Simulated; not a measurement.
# TeI6, r2SCAN: a self-consistent calculation at fixed positions

Program: an electronic-structure code (development build), plane waves with its own PAW datasets. The system is an isolated atom, molecule or cluster in a periodic box.

## Input

Lengths are in Å, energies in eV and positions fractional. Keys for the starting density, mixing and convergence are left out.

```yaml
crystal:
  lattice:
    - [13.875231, 0.0, 0.0]
    - [0.0, 13.060737, 0.0]
    - [0.0, 0.0, 13.291132]
  atoms:
    - { symbol: Te, position: [0.499642997, 0.502484453, 0.501861911] }
    - { symbol: I, position: [0.660457956, 0.591960248, 0.435869976] }
    - { symbol: I, position: [0.384677427, 0.619252315, 0.386955633] }
    - { symbol: I, position: [0.339542044, 0.42192463, 0.581833946] }
    - { symbol: I, position: [0.60941944, 0.380099325, 0.621016588] }
    - { symbol: I, position: [0.492604949, 0.639283432, 0.645536266] }
    - { symbol: I, position: [0.494264939, 0.360716568, 0.354463734] }
kpoints:
  mp_grid: { grid: [1, 1, 1], shift: [0.0, 0.0, 0.0] }
magnetization:
  spin_polarized: false
scf:
  occupations: { method: gaussian, width: 0.0119 }
  lower_state_search: "off"
hamiltonian:
  pseudopotentials: { kind: paw }
  xc: r2scan
basis:
  ecutwfc: 500
```

## Result

- Free energy: -52160.4181 eV per cell, -7451.4883 eV per atom (its zero depends on the PAW datasets)
- Energy extrapolated to zero smearing: -52160.4181 eV per cell
- Valence electrons: 118
- k-points at the start of the run: 1
- Spin: not polarised

Electrons near each atom are the smooth valence density's integral over a sphere (radii in Å: Te 1.40, I 1.40). The spheres may overlap, only waves up to 11 Å⁻¹ are summed, and the values aren't ionic charges.

| Atom | Electrons |
|---|---|
| Te 1 | 14.19 |
| I 2 | 15.10 |
| I 3 | 15.10 |
| I 4 | 15.11 |
| I 5 | 15.09 |
| I 6 | 15.13 |
| I 7 | 15.09 |

Long-wave Fourier components of the smooth valence density, as its integral over the cell times exp(-iG·r), in electrons:

| h k l | d, Å | Re | Im |
|---|---|---|---|
| 1 0 0 | 13.875 | -91.2 | -1.87 |
| 0 0 1 | 13.291 | -89.4 | 2.44 |
| 0 1 0 | 13.061 | -88.8 | 1.40 |
| 1 0 1 | 9.598 | 66.0 | -0.86 |
| 1 0 -1 | 9.598 | 69.6 | 2.61 |
| 1 1 0 | 9.510 | 68.3 | 1.28 |
| 1 -1 0 | 9.510 | 67.3 | 2.41 |
| 0 1 1 | 9.316 | 71.3 | -4.26 |
| 0 1 -1 | 9.316 | 66.8 | 0.25 |
| 1 1 1 | 7.734 | -46.2 | 2.15 |
| 1 1 -1 | 7.734 | -54.3 | -2.11 |
| 1 -1 1 | 7.734 | -58.1 | -1.14 |
| 1 -1 -1 | 7.734 | -49.1 | -2.97 |
| 2 0 0 | 6.938 | 35.9 | 2.74 |

This state isn't known to be the ground state.
